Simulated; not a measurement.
# O4K2F2S2, PBE: a self-consistent calculation at fixed positions

Program: an electronic-structure code (development build), plane waves with its own PAW datasets. The cell matches entry 1521393 of the Crystallography Open Database, at 0.995 times its volume per atom.

## Input

Lengths are in Å, energies in eV and positions fractional. Keys for the starting density, mixing and convergence are left out.

```yaml
crystal:
  lattice:
    - [6.949658, 0.0, 0.0]
    - [0.0, 5.652961, 0.0]
    - [-1.415995, 0.0, 4.428895]
  atoms:
    - { symbol: O, position: [0.6891, 0.0363, 0.3323] }
    - { symbol: O, position: [0.3109, 0.5363, 0.6677] }
    - { symbol: O, position: [0.3109, 0.9637, 0.6677] }
    - { symbol: O, position: [0.6891, 0.4637, 0.3323] }
    - { symbol: K, position: [0.2894, 0.25, 0.1517] }
    - { symbol: K, position: [0.7106, 0.75, 0.8483] }
    - { symbol: F, position: [0.8814, 0.25, 0.7818] }
    - { symbol: F, position: [0.1186, 0.75, 0.2182] }
    - { symbol: S, position: [0.8278, 0.25, 0.4245] }
    - { symbol: S, position: [0.1722, 0.75, 0.5755] }
kpoints:
  mp_grid: { grid: [3, 3, 4], shift: [0.5, 0.0, 0.0] }
magnetization:
  spin_polarized: false
scf:
  occupations: { method: fermi_dirac }
  lower_state_search: "off"
hamiltonian:
  pseudopotentials: { kind: paw }
  xc: pbe
basis:
  ecutwfc: 420
```

## Result

- Free energy: -8767.8924 eV per cell, -876.7892 eV per atom (its zero depends on the PAW datasets)
- Energy extrapolated to zero smearing: -8767.8924 eV per cell
- Valence electrons: 68
- k-points at the start of the run: 14
- Spin: not polarised

Electrons near each atom are the smooth valence density's integral over a sphere (radii in Å: O 0.95, K 1.40, F 0.96, S 1.32). The spheres may overlap, only waves up to 11 Å⁻¹ are summed, and the values aren't ionic charges.

| Atom | Electrons |
|---|---|
| O 1 | 5.84 |
| O 2 | 5.84 |
| O 3 | 5.84 |
| O 4 | 5.84 |
| K 5 | 7.83 |
| K 6 | 7.83 |
| F 7 | 6.82 |
| F 8 | 6.82 |
| S 9 | 8.01 |
| S 10 | 8.01 |

Long-wave Fourier components of the smooth valence density, as its integral over the cell times exp(-iG·r), in electrons:

| h k l | d, Å | Re | Im |
|---|---|---|---|
| 1 0 0 | 6.620 | 1.93 | 0.00 |
| 0 0 1 | 4.429 | -7.25 | 0.00 |
| 1 0 -1 | 4.343 | -1.02 | 0.00 |
| 1 1 0 | 4.299 | 6.53 | 0.00 |
| 1 -1 0 | 4.299 | -6.53 | 0.00 |
| 0 1 1 | 3.486 | -4.64 | 0.00 |
| 0 1 -1 | 3.486 | 4.64 | 0.00 |
| 1 1 -1 | 3.444 | -21.8 | 0.00 |
| 1 -1 -1 | 3.444 | 21.8 | 0.00 |
| 2 0 0 | 3.310 | -25.3 | 0.00 |
| 1 0 1 | 3.252 | 2.66 | 0.00 |
| 2 0 -1 | 3.151 | 19.4 | 0.00 |
| 2 1 0 | 2.856 | 15.9 | 0.00 |
| 2 -1 0 | 2.856 | -15.9 | 0.00 |

This state isn't known to be the ground state.
